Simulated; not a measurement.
# ONd, a composed functional: a self-consistent calculation at fixed positions

Program: an electronic-structure code (development build), plane waves with its own PAW datasets. The cell is a known structure type with other elements put in, then strained and with its atoms displaced. It was generated, and needn't be a real material.

## Input

Lengths are in Å, energies in eV and positions fractional. Keys for the starting density, mixing and convergence are left out.

```yaml
crystal:
  lattice:
    - [-0.00218, 2.538111, 2.601253]
    - [2.563247, -0.008791, 2.607865]
    - [2.549625, 2.5311, 0.004831]
  atoms:
    - { symbol: O, position: [0.991292, 0.070079, 0.890365] }
    - { symbol: Nd, position: [0.490939, 0.458809, 0.539964] }
kpoints:
  mp_grid: { grid: [6, 6, 6], shift: [0.5, 0.0, 0.5] }
magnetization:
  spin_polarized: false
scf:
  occupations: { method: fermi_dirac, width: 0.1067 }
  lower_state_search: "off"
hamiltonian:
  pseudopotentials: { kind: paw }
  xc:
    exchange: { pbe: { weight: 1.0, kappa: 0.875, mu: 0.1709 } }
    correlation: { pbe: { weight: 1.0, beta: 0.0618 } }
basis:
  ecutwfc: 420
```

## Result

- Free energy: -7846.7644 eV per cell, -3923.3822 eV per atom (its zero depends on the PAW datasets)
- Energy extrapolated to zero smearing: -7846.5063 eV per cell
- Valence electrons: 20
- k-points at the start of the run: 108
- Spin: not polarised

Electrons near each atom are the smooth valence density's integral over a sphere (radii in Å: O 0.95, Nd 1.40). The spheres may overlap, only waves up to 11 Å⁻¹ are summed, and the values aren't ionic charges.

| Atom | Electrons |
|---|---|
| O 1 | 5.64 |
| Nd 2 | 11.73 |

Long-wave Fourier components of the smooth valence density, as its integral over the cell times exp(-iG·r), in electrons:

| h k l | d, Å | Re | Im |
|---|---|---|---|
| 0 1 0 | 2.974 | -2.29 | -3.57 |
| 1 0 0 | 2.964 | -2.03 | -0.13 |
| 1 1 1 | 2.960 | -2.22 | 0.91 |
| 0 0 1 | 2.953 | -2.86 | 4.43 |
| 1 1 0 | 2.602 | 8.87 | 0.15 |
| 0 1 1 | 2.558 | 9.09 | 1.02 |
| 1 0 1 | 2.539 | 7.97 | 1.69 |
| 1 2 1 | 1.828 | 4.92 | 0.41 |
| 1 0 -1 | 1.820 | 4.40 | -0.83 |
| 0 1 -1 | 1.818 | 3.20 | -1.22 |
| 2 1 1 | 1.817 | 4.77 | 1.21 |
| 1 -1 0 | 1.807 | 4.55 | 0.78 |
| 1 1 2 | 1.796 | 3.64 | 1.74 |
| 1 2 0 | 1.566 | 0.20 | -2.13 |

This state isn't known to be the ground state.
